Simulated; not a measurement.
# Pt3As8, a composed functional: a self-consistent calculation at fixed positions

Program: an electronic-structure code (development build), plane waves with its own PAW datasets. The cell is a crystal's, with a point defect. It was generated, and needn't be a real material.

## Input

Lengths are in Å, energies in eV and positions fractional. Keys for the starting density, mixing and convergence are left out.

```yaml
crystal:
  lattice:
    - [5.839765, -0.001603, 0.001105]
    - [-0.001603, 5.850178, -0.001006]
    - [0.001105, -0.001006, 5.858772]
  atoms:
    - { symbol: Pt, position: [0.989791, 0.01574, 0.02462] }
    - { symbol: Pt, position: [0.475488, 0.531327, 0.010059] }
    - { symbol: Pt, position: [0.930377, 0.511768, 0.49704] }
    - { symbol: As, position: [0.39646, 0.355824, 0.40371] }
    - { symbol: As, position: [0.059415, 0.601469, 0.884777] }
    - { symbol: As, position: [0.869953, 0.132492, 0.615771] }
    - { symbol: As, position: [0.619356, 0.918359, 0.073133] }
    - { symbol: As, position: [0.59433, 0.610843, 0.626693] }
    - { symbol: As, position: [0.868953, 0.357224, 0.126687] }
    - { symbol: As, position: [0.080402, 0.85722, 0.371419] }
    - { symbol: As, position: [0.330464, 0.124337, 0.874413] }
kpoints:
  mp_grid: { grid: [3, 3, 3], shift: [0.5, 0.0, 0.5] }
magnetization:
  spin_polarized: false
scf:
  occupations: { method: gaussian, width: 0.2709 }
  lower_state_search: "off"
hamiltonian:
  pseudopotentials: { kind: paw }
  xc: { exchange: r2scan, correlation: pbe }
basis:
  ecutwfc: 500
```

## Result

- Free energy: -76514.9143 eV per cell, -6955.9013 eV per atom (its zero depends on the PAW datasets)
- Energy extrapolated to zero smearing: -76514.8225 eV per cell
- Valence electrons: 174
- k-points at the start of the run: 14
- Spin: not polarised

Electrons near each atom are the smooth valence density's integral over a sphere (radii in Å: Pt 1.40, As 1.40). The spheres may overlap, only waves up to 11 Å⁻¹ are summed, and the values aren't ionic charges.

| Atom | Electrons |
|---|---|
| Pt 1 | 17.83 |
| Pt 2 | 17.22 |
| Pt 3 | 17.67 |
| As 4 | 14.06 |
| As 5 | 14.37 |
| As 6 | 14.22 |
| As 7 | 14.41 |
| As 8 | 14.63 |
| As 9 | 14.77 |
| As 10 | 14.43 |
| As 11 | 14.34 |

Long-wave Fourier components of the smooth valence density, as its integral over the cell times exp(-iG·r), in electrons:

| h k l | d, Å | Re | Im |
|---|---|---|---|
| 0 0 1 | 5.859 | 16.5 | 0.30 |
| 0 1 0 | 5.850 | -14.4 | -3.99 |
| 1 0 0 | 5.840 | 18.5 | 10.1 |
| 0 1 -1 | 4.140 | 18.6 | 3.92 |
| 0 1 1 | 4.139 | 16.7 | -2.05 |
| 1 0 1 | 4.137 | -7.42 | -9.37 |
| 1 0 -1 | 4.135 | -10.2 | -1.50 |
| 1 -1 0 | 4.134 | 15.0 | -3.79 |
| 1 1 0 | 4.132 | 13.2 | -3.34 |
| 1 -1 1 | 3.379 | -1.87 | 14.8 |
| 1 -1 -1 | 3.377 | 2.90 | 11.2 |
| 1 1 1 | 3.377 | 3.97 | -9.48 |
| 1 1 -1 | 3.377 | -7.84 | 6.54 |
| 0 0 2 | 2.929 | 42.3 | -2.87 |

This state isn't known to be the ground state.
